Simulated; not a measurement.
# Ag2Rh2Ge8, r2SCAN: a self-consistent calculation at fixed positions

Program: an electronic-structure code (development build), plane waves with its own PAW datasets. The cell is a known structure type with other elements put in, then strained and with its atoms displaced. It was generated, and needn't be a real material.

## Input

Lengths are in Å, energies in eV and positions fractional. Keys for the starting density, mixing and convergence are left out.

```yaml
crystal:
  lattice:
    - [0.054447, 6.076485, -0.055574]
    - [6.176148, 0.054447, 0.022529]
    - [3.095865, 3.113402, -5.288877]
  atoms:
    - { symbol: Ag, position: [0.025715, 0.979633, 0.978359] }
    - { symbol: Ag, position: [0.509715, 0.492734, 0.990256] }
    - { symbol: Rh, position: [0.300862, 0.252631, 0.503834] }
    - { symbol: Rh, position: [0.751901, 0.739162, 0.530721] }
    - { symbol: Ge, position: [0.73251, 0.572051, 0.246035] }
    - { symbol: Ge, position: [0.554209, 0.015588, 0.259715] }
    - { symbol: Ge, position: [0.033319, 0.239296, 0.242476] }
    - { symbol: Ge, position: [0.184859, 0.701194, 0.270622] }
    - { symbol: Ge, position: [0.832756, 0.279041, 0.730173] }
    - { symbol: Ge, position: [0.007798, 0.786426, 0.722147] }
    - { symbol: Ge, position: [0.449489, 0.969929, 0.755111] }
    - { symbol: Ge, position: [0.295047, 0.441726, 0.786276] }
kpoints:
  mp_grid: { grid: [4, 4, 4], shift: [0.5, 0.0, 0.0] }
magnetization:
  spin_polarized: false
scf:
  occupations: { method: fermi_dirac }
  lower_state_search: "off"
hamiltonian:
  pseudopotentials: { kind: paw }
  xc: r2scan
basis:
  ecutwfc: 500
```

## Result

- Free energy: -62458.1179 eV per cell, -5204.8432 eV per atom (its zero depends on the PAW datasets)
- Energy extrapolated to zero smearing: -62458.0515 eV per cell
- Valence electrons: 184
- k-points at the start of the run: 32
- Spin: not polarised

Electrons near each atom are the smooth valence density's integral over a sphere (radii in Å: Ag 1.40, Rh 1.40, Ge 1.40). The spheres may overlap, only waves up to 11 Å⁻¹ are summed, and the values aren't ionic charges.

| Atom | Electrons |
|---|---|
| Ag 1 | 18.67 |
| Ag 2 | 18.49 |
| Rh 3 | 16.57 |
| Rh 4 | 16.62 |
| Ge 5 | 13.02 |
| Ge 6 | 12.87 |
| Ge 7 | 12.96 |
| Ge 8 | 12.98 |
| Ge 9 | 12.94 |
| Ge 10 | 12.98 |
| Ge 11 | 13.22 |
| Ge 12 | 13.14 |

Long-wave Fourier components of the smooth valence density, as its integral over the cell times exp(-iG·r), in electrons:

| h k l | d, Å | Re | Im |
|---|---|---|---|
| 0 1 0 | 5.346 | -1.93 | 2.71 |
| 0 1 1 | 5.311 | 1.05 | 2.38 |
| 1 0 1 | 5.306 | 6.33 | -4.36 |
| 0 0 1 | 5.272 | 1.95 | 5.92 |
| 1 0 0 | 5.223 | 2.51 | -3.93 |
| 1 1 1 | 4.370 | 35.1 | 3.06 |
| 1 -1 0 | 4.293 | 29.8 | -8.01 |
| 1 1 2 | 3.377 | 4.73 | 12.1 |
| 1 -1 1 | 3.359 | 11.2 | 7.51 |
| 1 1 0 | 3.351 | -1.23 | 2.32 |
| 1 -1 -1 | 3.299 | 4.48 | -2.43 |
| 0 2 1 | 3.088 | 17.2 | 7.18 |
| 1 0 2 | 3.067 | 3.44 | -5.35 |
| 0 1 -1 | 3.064 | -4.17 | -4.69 |

This state isn't known to be the ground state.
